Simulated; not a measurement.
# FeO, PBE +U with spin-orbit coupling: a self-consistent calculation at fixed positions

Program: an electronic-structure code (development build), plane waves with its own PAW datasets. The cell is a known structure type with other elements put in, then strained and with its atoms displaced. It was generated, and needn't be a real material.

## Input

Lengths are in Å, energies in eV and positions fractional. Keys for the starting density, mixing and convergence are left out.

```yaml
crystal:
  lattice:
    - [-0.019647, 2.044451, 2.01862]
    - [2.031073, -0.004249, 2.003223]
    - [2.043977, 2.041957, -0.017153]
  atoms:
    - { symbol: Fe, position: [0.003015, 0.986009, 0.948991], spin: 4, spin_axis: [0.70744, 0.70674, -0.00594] }
    - { symbol: O, position: [0.49421, 0.484195, 0.515365] }
kpoints:
  mp_grid: { grid: [7, 8, 7], shift: [0.0, 0.0, 0.0] }
magnetization:
  noncollinear: true
  spin_orbit: true
scf:
  occupations: { method: fermi_dirac, width: 0.0583 }
hamiltonian:
  pseudopotentials: { kind: paw_fr }
  xc: pbe
  hubbard:
    projectors: all-electron-ortho-atomic
    sites: [{ species: Fe, l: d, u_eff: 5.09 }]
basis:
  ecutwfc: 420
```

## Result

- Free energy: -5045.1355 eV per cell, -2522.5677 eV per atom (its zero depends on the PAW datasets)
- Energy extrapolated to zero smearing: -5045.1355 eV per cell
- Valence electrons: 22
- k-points at the start of the run: 392
- Spin: spinor wavefunctions
- Total spin moment of the cell: about (3.0, -2.5, -0.8) μB

Electrons near each atom are the smooth valence density's integral over a sphere (radii in Å: Fe 1.40, O 0.95). The spheres may overlap, only waves up to 11 Å⁻¹ are summed, and the values aren't ionic charges. The spin moments are the program's own, under a smooth weight round each atom that overlaps its neighbours', so an atom can show some of a neighbour's spin and they needn't add up to the total.

| Atom | Electrons | Spin moment (x, y, z), μB |
|---|---|---|
| Fe 1 | 16.23 | 2.68, -2.18, -0.75 |
| O 2 | 5.91 | 0.74, -0.60, -0.21 |

Eigenvalues of the Hubbard occupation matrices (spin and orbital together):

- Fe 1 3d: 0.05 0.06 0.13 0.13 0.96 0.99 0.99 1.00 1.00 1.00

Long-wave Fourier components of the smooth valence density, as its integral over the cell times exp(-iG·r), in electrons:

| h k l | d, Å | Re | Im |
|---|---|---|---|
| 1 0 0 | 2.367 | 6.06 | -0.32 |
| 0 0 1 | 2.363 | 5.56 | 3.45 |
| 0 1 0 | 2.343 | 6.00 | 0.49 |
| 1 1 1 | 2.337 | 5.15 | 3.50 |
| 0 1 1 | 2.047 | 11.1 | 3.45 |
| 1 0 1 | 2.045 | 11.4 | 2.38 |
| 1 1 0 | 2.019 | 11.6 | 1.01 |
| 1 -1 0 | 1.449 | 7.51 | -0.73 |
| 1 0 -1 | 1.449 | 7.18 | -1.71 |
| 1 1 2 | 1.444 | 5.86 | 3.51 |
| 0 1 -1 | 1.438 | 7.22 | -1.00 |
| 2 1 1 | 1.436 | 6.77 | 2.11 |
| 1 2 1 | 1.426 | 6.42 | 2.71 |
| 1 -1 -1 | 1.239 | 2.97 | -1.88 |

This state isn't known to be the ground state.
